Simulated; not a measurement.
# Mg3Tl3Ce3, PBE +U: a self-consistent calculation at fixed positions

Program: an electronic-structure code (development build), plane waves with its own PAW datasets. The cell matches entry 7222793 of the Crystallography Open Database, at 0.997 times its volume per atom.

## Input

Lengths are in Å, energies in eV and positions fractional. Keys for the starting density, mixing and convergence are left out.

```yaml
crystal:
  lattice:
    - [7.73411148, 0.0, 0.0]
    - [-3.86705574, 6.69793437, 0.0]
    - [0.0, 0.0, 4.73328422]
  atoms:
    - { symbol: Mg, position: [0.7561, 0.0, 0.5] }
    - { symbol: Mg, position: [0.2439, 0.2439, 0.5] }
    - { symbol: Mg, position: [0.0, 0.7561, 0.5] }
    - { symbol: Tl, position: [0.0, 0.0, 0.0] }
    - { symbol: Tl, position: [0.6667, 0.3333, 0.5] }
    - { symbol: Tl, position: [0.3333, 0.6667, 0.5] }
    - { symbol: Ce, position: [0.42431, 0.0, 0.0], spin: 1.0 }
    - { symbol: Ce, position: [0.57569, 0.57569, 0.0], spin: -1.0 }
    - { symbol: Ce, position: [0.0, 0.42431, 0.0], spin: 1.0 }
kpoints:
  mp_grid: { grid: [3, 3, 4], shift: [0.0, 0.0, 0.5] }
magnetization:
  spin_polarized: true
scf:
  occupations: { method: gaussian, width: 0.1543 }
hamiltonian:
  pseudopotentials: { kind: paw }
  xc: pbe
  hubbard:
    projectors: all-electron-ortho-atomic
    sites: [{ species: Ce, l: f, u_eff: 2.4 }]
basis:
  ecutwfc: 420
```

## Result

- Free energy: -59831.9491 eV per cell, -6647.9943 eV per atom (its zero depends on the PAW datasets)
- Energy extrapolated to zero smearing: -59831.9437 eV per cell
- Valence electrons: 105
- k-points at the start of the run: 8
- Spin: collinear
- Total spin moment of the cell: about 1.0 μB

Electrons near each atom are the smooth valence density's integral over a sphere (radii in Å: Mg 1.40, Tl 1.40, Ce 1.40). The spheres may overlap, only waves up to 11 Å⁻¹ are summed, and the values aren't ionic charges. The spin moments are the program's own, from other spheres that don't overlap.

| Atom | Electrons | Spin moment, μB |
|---|---|---|
| Mg 1 | 8.92 | 0.00 |
| Mg 2 | 8.92 | 0.00 |
| Mg 3 | 8.92 | 0.00 |
| Tl 4 | 11.45 | 0.00 |
| Tl 5 | 11.50 | 0.00 |
| Tl 6 | 11.50 | 0.00 |
| Ce 7 | 9.29 | 1.02 |
| Ce 8 | 9.29 | -1.04 |
| Ce 9 | 9.29 | 1.02 |

Long-wave Fourier components of the smooth valence density, as its integral over the cell times exp(-iG·r), in electrons:

| h k l | d, Å | Re | Im |
|---|---|---|---|
| 1 -1 0 | 6.698 | 2.24 | 0.00 |
| 0 1 0 | 6.698 | 2.25 | 0.00 |
| 1 0 0 | 6.698 | 2.25 | 0.00 |
| 0 0 1 | 4.733 | -11.7 | 0.00 |
| 1 -2 0 | 3.867 | 11.4 | 3.92 |
| 2 -1 0 | 3.867 | 11.4 | -3.92 |
| 1 1 0 | 3.867 | 11.4 | 3.92 |
| 1 -1 1 | 3.865 | 3.99 | 0.00 |
| 1 -1 -1 | 3.865 | 3.99 | 0.00 |
| 0 1 1 | 3.865 | 3.98 | 0.00 |
| 0 1 -1 | 3.865 | 3.98 | 0.00 |
| 1 0 1 | 3.865 | 3.98 | 0.00 |
| 1 0 -1 | 3.865 | 3.98 | 0.00 |
| 2 -2 0 | 3.349 | 4.17 | 0.00 |

This state isn't known to be the ground state. An open f shell has many self-consistent states, and a run often ends in a higher one.
